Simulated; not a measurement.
# BaCoO3, a composed functional: a self-consistent calculation at fixed positions

Program: an electronic-structure code (development build), plane waves with its own PAW datasets. The cell is a known structure type with other elements put in, at an estimated volume. It was generated, and needn't be a real material.

## Input

Lengths are in Å, energies in eV and positions fractional. Keys for the starting density, mixing and convergence are left out.

```yaml
crystal:
  lattice:
    - [3.96236116, 0.0, 0.0]
    - [0.0, 3.96236116, 0.0]
    - [0.0, 0.0, 3.96236116]
  atoms:
    - { symbol: Ba, position: [0.0, 0.0, 0.0] }
    - { symbol: Co, position: [0.5, 0.5, 0.5], spin: 3.0 }
    - { symbol: O, position: [0.5, 0.5, 0.0] }
    - { symbol: O, position: [0.0, 0.5, 0.5] }
    - { symbol: O, position: [0.5, 0.0, 0.5] }
kpoints:
  mp_grid: { grid: [3, 3, 3], shift: [0, 0, 0] }
magnetization:
  spin_polarized: true
scf:
  occupations: { method: methfessel_paxton, width: 0.0117 }
hamiltonian:
  pseudopotentials: { kind: paw }
  xc:
    exchange: hjs_pbesol
    correlation: pbesol
    exx: { coeff: 0.203, omega: 0.168 }
basis:
  ecutwfc: 420
```

## Result

The hybrid ran on the mesh above. Its free energy and density were then corrected to a 5×5×5 mesh, by adding the change that a PBEsol run showed between the two meshes.

- Free energy: -12672.0169 eV per cell, -2534.4034 eV per atom (its zero depends on the PAW datasets)
- Valence electrons: 45
- Spin: collinear
- Total spin moment of the cell: about 3.1 μB

Electrons near each atom are the smooth valence density's integral over a sphere (radii in Å: Ba 1.40, Co 1.39, O 0.95). The spheres may overlap, only waves up to 11 Å⁻¹ are summed, and the values aren't ionic charges. The spin moments are the program's own, from other spheres that don't overlap.

| Atom | Electrons | Spin moment, μB |
|---|---|---|
| Ba 1 | 7.43 | 0.01 |
| Co 2 | 16.95 | 2.56 |
| O 3 | 5.62 | 0.06 |
| O 4 | 5.62 | 0.07 |
| O 5 | 5.62 | 0.07 |

Long-wave Fourier components of the smooth valence density, as the integral over the cell of the density times exp(-iG·r), in electrons:

| h k l | d, Å | Re | Im |
|---|---|---|---|
| 0 0 1 | 3.962 | -13.6 | 0.00 |
| 0 1 0 | 3.962 | -13.6 | 0.00 |
| 1 0 0 | 3.962 | -13.6 | 0.00 |
| 0 1 1 | 2.802 | 10.6 | 0.00 |
| 0 1 -1 | 2.802 | 10.5 | 0.00 |
| 1 0 1 | 2.802 | 10.5 | 0.00 |
| 1 0 -1 | 2.802 | 10.6 | 0.00 |
| 1 1 0 | 2.802 | 10.6 | 0.00 |
| 1 -1 0 | 2.802 | 10.5 | 0.00 |
| 1 1 1 | 2.288 | 1.88 | 0.00 |
| 1 1 -1 | 2.288 | 1.88 | 0.00 |
| 1 -1 1 | 2.288 | 1.92 | 0.00 |
| 1 -1 -1 | 2.288 | 1.88 | 0.00 |
| 0 0 2 | 1.981 | 19.1 | 0.00 |

This state isn't known to be the ground state. The atoms' spin moments are those before the correction to the finer mesh. A hybrid can settle in a wrong state on a partly filled d or f shell, so these values are doubtful.
